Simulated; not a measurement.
# CoNbSn, r2SCAN: a self-consistent calculation at fixed positions

Program: an electronic-structure code (development build), plane waves with its own PAW datasets. The cell matches entry 1524613 of the Crystallography Open Database, at 1.045 times its volume per atom.

## Input

Lengths are in Å, energies in eV and positions fractional. Keys for the starting density, mixing and convergence are left out.

```yaml
crystal:
  lattice:
    - [0.0, 3.017832, 3.017832]
    - [3.017832, 0.0, 3.017832]
    - [3.017832, 3.017832, 0.0]
  atoms:
    - { symbol: Co, position: [0.5, 0.5, 0.5] }
    - { symbol: Nb, position: [0.25, 0.25, 0.25] }
    - { symbol: Sn, position: [0.0, 0.0, 0.0] }
kpoints:
  mp_grid: { grid: [5, 5, 5], shift: [0.0, 0.0, 0.0] }
magnetization:
  spin_polarized: false
scf:
  occupations: { method: fermi_dirac }
  lower_state_search: "off"
hamiltonian:
  pseudopotentials: { kind: paw }
  xc: r2scan
basis:
  ecutwfc: 500
```

## Result

- Free energy: -15731.7101 eV per cell, -5243.9034 eV per atom (its zero depends on the PAW datasets)
- Energy extrapolated to zero smearing: -15731.6784 eV per cell
- Valence electrons: 44
- k-points at the start of the run: 10
- Spin: not polarised

Electrons near each atom are the smooth valence density's integral over a sphere (radii in Å: Co 1.39, Nb 1.40, Sn 1.40). The spheres may overlap, only waves up to 11 Å⁻¹ are summed, and the values aren't ionic charges.

| Atom | Electrons |
|---|---|
| Co 1 | 16.70 |
| Nb 2 | 11.68 |
| Sn 3 | 12.64 |

Long-wave Fourier components of the smooth valence density, as its integral over the cell times exp(-iG·r), in electrons:

| h k l | d, Å | Re | Im |
|---|---|---|---|
| 0 0 1 | 3.485 | -4.35 | -7.84 |
| 0 1 0 | 3.485 | -4.35 | -7.84 |
| 1 0 0 | 3.485 | -4.35 | -7.84 |
| 1 1 1 | 3.485 | -4.35 | 7.84 |
| 0 1 1 | 3.018 | 14.0 | 0.00 |
| 1 0 1 | 3.018 | 14.0 | 0.00 |
| 1 1 0 | 3.018 | 14.0 | 0.00 |
| 0 1 -1 | 2.134 | 19.9 | 0.00 |
| 1 0 -1 | 2.134 | 19.9 | 0.00 |
| 1 1 2 | 2.134 | 19.9 | 0.00 |
| 1 -1 0 | 2.134 | 19.9 | 0.00 |
| 1 2 1 | 2.134 | 19.9 | 0.00 |
| 2 1 1 | 2.134 | 19.9 | 0.00 |
| 1 1 -1 | 1.820 | -4.21 | -2.98 |

This state isn't known to be the ground state.
